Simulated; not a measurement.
# LiCs2F6Ga, a composed functional: a self-consistent calculation at fixed positions

Program: an electronic-structure code (development build), plane waves with its own PAW datasets. The cell is strained, with displaced atoms. It was generated, and needn't be a real material.

## Input

Lengths are in Å, energies in eV and positions fractional. Keys for the starting density, mixing and convergence are left out.

```yaml
crystal:
  lattice:
    - [3.204322, 5.535366, -0.024513]
    - [-3.043692, 5.442626, -0.130799]
    - [0.086505, -0.072981, 4.945099]
  atoms:
    - { symbol: Li, position: [0.979381, 0.990024, 0.495138] }
    - { symbol: Cs, position: [0.345416, 0.367815, 0.273529] }
    - { symbol: Cs, position: [0.659773, 0.682257, 0.751951] }
    - { symbol: F, position: [0.142021, 0.132425, 0.753819] }
    - { symbol: F, position: [0.724506, 0.194208, 0.73491] }
    - { symbol: F, position: [0.152499, 0.723488, 0.730455] }
    - { symbol: F, position: [0.279845, 0.922603, 0.266415] }
    - { symbol: F, position: [0.854228, 0.912576, 0.263018] }
    - { symbol: F, position: [0.843106, 0.353192, 0.202403] }
    - { symbol: Ga, position: [0.011593, 0.973507, 0.924797] }
kpoints:
  mp_grid: { grid: [2, 2, 2], shift: [0, 0, 0] }
magnetization:
  spin_polarized: false
scf:
  occupations: { method: fermi_dirac }
hamiltonian:
  pseudopotentials: { kind: paw }
  xc:
    exchange: pbe
    correlation: pbe
    exx: { coeff: 0.25, omega: 0.172 }
basis:
  ecutwfc: 420
```

## Result

The hybrid ran on the mesh above. Its free energy and density were then corrected to a 4×4×4 mesh, by adding the change that a PBE run showed between the two meshes.

- Free energy: -20197.0806 eV per cell, -2019.7081 eV per atom (its zero depends on the PAW datasets)
- Valence electrons: 76
- k-points at the start of the run: 8
- Spin: not polarised

Electrons near each atom are the smooth valence density's integral over a sphere (radii in Å: Li 1.40, Cs 1.40, F 0.96, Ga 1.40). The spheres may overlap, only waves up to 11 Å⁻¹ are summed, and the values aren't ionic charges.

| Atom | Electrons |
|---|---|
| Li 1 | 5.22 |
| Cs 2 | 6.71 |
| Cs 3 | 6.71 |
| F 4 | 6.78 |
| F 5 | 6.76 |
| F 6 | 6.90 |
| F 7 | 6.70 |
| F 8 | 6.76 |
| F 9 | 6.70 |
| Ga 10 | 13.51 |

Long-wave Fourier components of the smooth valence density, as its integral over the cell times exp(-iG·r), in electrons:

| h k l | d, Å | Re | Im |
|---|---|---|---|
| 1 0 0 | 5.498 | 20.0 | -0.06 |
| 1 1 0 | 5.485 | 22.9 | -2.66 |
| 0 1 0 | 5.357 | 19.7 | -0.43 |
| 0 0 1 | 4.941 | 5.94 | 4.85 |
| 1 1 -1 | 3.727 | 5.19 | -10.0 |
| 0 1 -1 | 3.716 | 6.98 | -4.17 |
| 1 0 1 | 3.705 | 8.12 | 6.30 |
| 1 0 -1 | 3.646 | 6.70 | -3.64 |
| 1 1 1 | 3.618 | 6.58 | 4.41 |
| 0 1 1 | 3.554 | 2.93 | 3.05 |
| 2 1 0 | 3.198 | 10.4 | 2.01 |
| 1 -1 0 | 3.122 | 8.19 | -5.58 |
| 1 2 0 | 3.115 | 7.82 | 0.03 |
| 2 0 0 | 2.749 | -8.00 | -0.58 |

This state isn't known to be the ground state.
